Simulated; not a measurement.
# Ba2Sn2Cu4Se8, a composed functional: a self-consistent calculation at fixed positions

Program: an electronic-structure code (development build), plane waves with its own PAW datasets. The cell is a slab in vacuum. It was generated, and needn't be a real material.

## Input

Lengths are in Å, energies in eV and positions fractional. Keys for the starting density, mixing and convergence are left out.

```yaml
crystal:
  lattice:
    - [6.767276, 0.0, 0.0]
    - [0.00446, 11.167716, 0.0]
    - [0.0, 0.0, 22.07576071]
  atoms:
    - { symbol: Ba, position: [0.827047, 0.006084, 0.46417261] }
    - { symbol: Ba, position: [0.858776, 0.50382, 0.46054804] }
    - { symbol: Sn, position: [0.411306, 0.752053, 0.53974997] }
    - { symbol: Sn, position: [0.411384, 0.253135, 0.38503769] }
    - { symbol: Cu, position: [0.91068, 0.866635, 0.61496231] }
    - { symbol: Cu, position: [0.402592, 0.133268, 0.57273971] }
    - { symbol: Cu, position: [0.925835, 0.628131, 0.61256807] }
    - { symbol: Cu, position: [0.415394, 0.371543, 0.56913429] }
    - { symbol: Se, position: [0.565846, 0.925548, 0.59070457] }
    - { symbol: Se, position: [0.036139, 0.077761, 0.58946406] }
    - { symbol: Se, position: [0.565564, 0.565822, 0.58353921] }
    - { symbol: Se, position: [0.08609, 0.435456, 0.59711174] }
    - { symbol: Se, position: [0.574278, 0.753907, 0.43528856] }
    - { symbol: Se, position: [0.570289, 0.257795, 0.48879358] }
    - { symbol: Se, position: [0.035241, 0.755105, 0.51683088] }
    - { symbol: Se, position: [0.030423, 0.25236, 0.40692453] }
kpoints:
  mp_grid: { grid: [3, 2, 1], shift: [0.5, 0.0, 0.0] }
magnetization:
  spin_polarized: false
scf:
  occupations: { method: fermi_dirac, width: 0.0749 }
  lower_state_search: "off"
hamiltonian:
  pseudopotentials: { kind: paw }
  xc: { exchange: { b88: 0.86, slater: 0.14 }, correlation: pbe }
efield:
  axis: 3
  dipole_correction: true
basis:
  ecutwfc: 420
```

## Result

- Free energy: -94070.0569 eV per cell, -5879.3786 eV per atom (its zero depends on the PAW datasets)
- Energy extrapolated to zero smearing: -94069.9748 eV per cell
- Valence electrons: 252
- k-points at the start of the run: 4
- Spin: not polarised

Electrons near each atom are the smooth valence density's integral over a sphere (radii in Å: Ba 1.40, Sn 1.40, Cu 1.40, Se 1.40). The spheres may overlap, only waves up to 11 Å⁻¹ are summed, and the values aren't ionic charges.

| Atom | Electrons |
|---|---|
| Ba 1 | 7.33 |
| Ba 2 | 7.31 |
| Sn 3 | 12.33 |
| Sn 4 | 12.15 |
| Cu 5 | 18.24 |
| Cu 6 | 18.19 |
| Cu 7 | 18.25 |
| Cu 8 | 18.41 |
| Se 9 | 15.04 |
| Se 10 | 14.85 |
| Se 11 | 15.02 |
| Se 12 | 14.86 |
| Se 13 | 15.00 |
| Se 14 | 15.09 |
| Se 15 | 14.98 |
| Se 16 | 14.95 |

Long-wave Fourier components of the smooth valence density, as its integral over the cell times exp(-iG·r), in electrons:

| h k l | d, Å | Re | Im |
|---|---|---|---|
| 0 0 1 | 22.076 | -218 | 50.4 |
| 0 1 0 | 11.168 | -1.94 | -0.48 |
| 0 0 2 | 11.038 | 131 | -82.2 |
| 0 1 1 | 9.965 | -20.8 | -0.15 |
| 0 1 -1 | 9.965 | 24.3 | 0.05 |
| 0 1 2 | 7.851 | 30.6 | 1.87 |
| 0 1 -2 | 7.851 | -33.0 | 1.29 |
| 0 0 3 | 7.359 | -26.7 | 84.8 |
| 1 0 0 | 6.767 | -8.76 | 5.76 |
| 1 0 1 | 6.470 | 11.6 | 5.50 |
| 1 0 -1 | 6.470 | 13.6 | -15.1 |
| 0 1 3 | 6.145 | -22.3 | -4.61 |
| 0 1 -3 | 6.145 | 23.1 | -3.44 |
| 1 1 0 | 5.789 | -34.9 | 25.3 |

This state isn't known to be the ground state.
